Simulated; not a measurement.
# NaHF2, RPBE: a self-consistent calculation at fixed positions

Program: an electronic-structure code (development build), plane waves with its own PAW datasets. The cell is strained, with displaced atoms. It was generated, and needn't be a real material.

## Input

Lengths are in Å, energies in eV and positions fractional. Keys for the starting density, mixing and convergence are left out.

```yaml
crystal:
  lattice:
    - [1.144462, -3.239539, 0.013693]
    - [0.018251, 1.853679, -2.902831]
    - [3.786712, 3.256452, -0.034554]
  atoms:
    - { symbol: Na, position: [0.967186, 0.019657, 0.961771] }
    - { symbol: H, position: [0.482139, 0.464954, 0.511434] }
    - { symbol: F, position: [0.439658, 0.60915, 0.24341] }
    - { symbol: F, position: [0.576156, 0.404758, 0.778372] }
kpoints:
  mp_grid: { grid: [6, 6, 4], shift: [0.5, 0.0, 0.0] }
magnetization:
  spin_polarized: false
scf:
  occupations: { method: fermi_dirac }
  lower_state_search: "off"
hamiltonian:
  pseudopotentials: { kind: paw }
  xc: rpbe
basis:
  ecutwfc: 420
```

## Result

- Free energy: -3128.9708 eV per cell, -782.2427 eV per atom (its zero depends on the PAW datasets)
- Energy extrapolated to zero smearing: -3128.9708 eV per cell
- Valence electrons: 24
- k-points at the start of the run: 72
- Spin: not polarised

Electrons near each atom are the smooth valence density's integral over a sphere (radii in Å: Na 1.40, H 0.66, F 0.96). The spheres may overlap, only waves up to 11 Å⁻¹ are summed, and the values aren't ionic charges.

| Atom | Electrons |
|---|---|
| Na 1 | 8.56 |
| H 2 | 0.72 |
| F 3 | 6.75 |
| F 4 | 6.78 |

Long-wave Fourier components of the smooth valence density, as its integral over the cell times exp(-iG·r), in electrons:

| h k l | d, Å | Re | Im |
|---|---|---|---|
| 0 0 1 | 4.541 | 8.17 | 1.72 |
| 1 -1 -1 | 2.930 | -2.79 | 0.04 |
| 0 1 0 | 2.892 | -2.57 | -0.53 |
| 1 0 0 | 2.883 | -3.83 | 1.80 |
| 0 1 1 | 2.726 | 12.1 | 0.19 |
| 1 0 -1 | 2.724 | 10.1 | -0.08 |
| 1 -1 0 | 2.717 | 11.5 | 1.99 |
| 0 0 2 | 2.271 | -3.37 | 3.89 |
| 1 -1 -2 | 2.268 | 0.17 | -1.63 |
| 0 1 -1 | 2.228 | -0.39 | -2.12 |
| 1 0 1 | 2.221 | 0.99 | 3.01 |
| 1 0 -2 | 2.015 | 12.8 | -0.85 |
| 0 1 2 | 2.014 | 12.0 | 0.56 |
| 1 -1 1 | 1.994 | 11.6 | 2.39 |

This state isn't known to be the ground state.
